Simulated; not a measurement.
# ReSeBr5K2, r2SCAN with spin-orbit coupling: a self-consistent calculation at fixed positions

Program: an electronic-structure code (development build), plane waves with its own PAW datasets. The cell is a crystal's, with a point defect. It was generated, and needn't be a real material.

## Input

Lengths are in Å, energies in eV and positions fractional. Keys for the starting density, mixing and convergence are left out.

```yaml
crystal:
  lattice:
    - [0.165434, 5.210685, 5.408868]
    - [5.442441, 0.061964, 5.512338]
    - [5.366739, 5.238454, 0.137665]
  atoms:
    - { symbol: Re, position: [0.999678, 0.003561, 0.99748] }
    - { symbol: Se, position: [0.764379, 0.236464, 0.248584] }
    - { symbol: Br, position: [0.234776, 0.76385, 0.240463] }
    - { symbol: Br, position: [0.244909, 0.75651, 0.767303] }
    - { symbol: Br, position: [0.764134, 0.236163, 0.771132] }
    - { symbol: Br, position: [0.237584, 0.240241, 0.760492] }
    - { symbol: Br, position: [0.764603, 0.759405, 0.234232] }
    - { symbol: K, position: [0.250338, 0.243951, 0.246033] }
    - { symbol: K, position: [0.756721, 0.745441, 0.755075] }
kpoints:
  mp_grid: { grid: [3, 3, 3], shift: [0.5, 0.0, 0.5] }
magnetization:
  noncollinear: true
  spin_orbit: true
scf:
  occupations: { method: fermi_dirac }
hamiltonian:
  pseudopotentials: { kind: paw_fr }
  xc: r2scan
basis:
  ecutwfc: 500
```

## Result

- Free energy: -33370.4583 eV per cell, -3707.8287 eV per atom (its zero depends on the PAW datasets)
- Energy extrapolated to zero smearing: -33370.3396 eV per cell
- Valence electrons: 84
- k-points at the start of the run: 14
- Spin: spinor wavefunctions, with every site's spin moment under 0.01 μB

Electrons near each atom are the smooth valence density's integral over a sphere (radii in Å: Re 1.40, Se 1.40, Br 1.40, K 1.40). The spheres may overlap, only waves up to 11 Å⁻¹ are summed, and the values aren't ionic charges.

| Atom | Electrons |
|---|---|
| Re 1 | 13.43 |
| Se 2 | 14.85 |
| Br 3 | 6.14 |
| Br 4 | 6.12 |
| Br 5 | 6.19 |
| Br 6 | 6.11 |
| Br 7 | 6.11 |
| K 8 | 7.78 |
| K 9 | 7.78 |

Long-wave Fourier components of the smooth valence density, as its integral over the cell times exp(-iG·r), in electrons:

| h k l | d, Å | Re | Im |
|---|---|---|---|
| 1 1 1 | 6.258 | 14.5 | -8.94 |
| 0 1 0 | 6.160 | 15.9 | -8.97 |
| 0 0 1 | 6.051 | 15.8 | -8.67 |
| 1 0 0 | 6.007 | 16.3 | 8.71 |
| 1 1 0 | 5.388 | 17.3 | -0.43 |
| 0 1 1 | 5.317 | -0.07 | -1.24 |
| 1 0 1 | 5.193 | 17.2 | -0.51 |
| 1 2 1 | 3.872 | 5.52 | -0.65 |
| 2 1 1 | 3.750 | 22.1 | -1.40 |
| 1 1 2 | 3.747 | 5.56 | 1.62 |
| 0 1 -1 | 3.728 | 22.1 | 1.09 |
| 1 0 -1 | 3.702 | 5.41 | 0.84 |
| 1 -1 0 | 3.684 | 5.54 | 1.41 |
| 2 2 1 | 3.285 | 9.44 | -8.45 |

A later search on this cell and these settings reached a state 62 meV per atom lower, so the state above isn't the ground state.
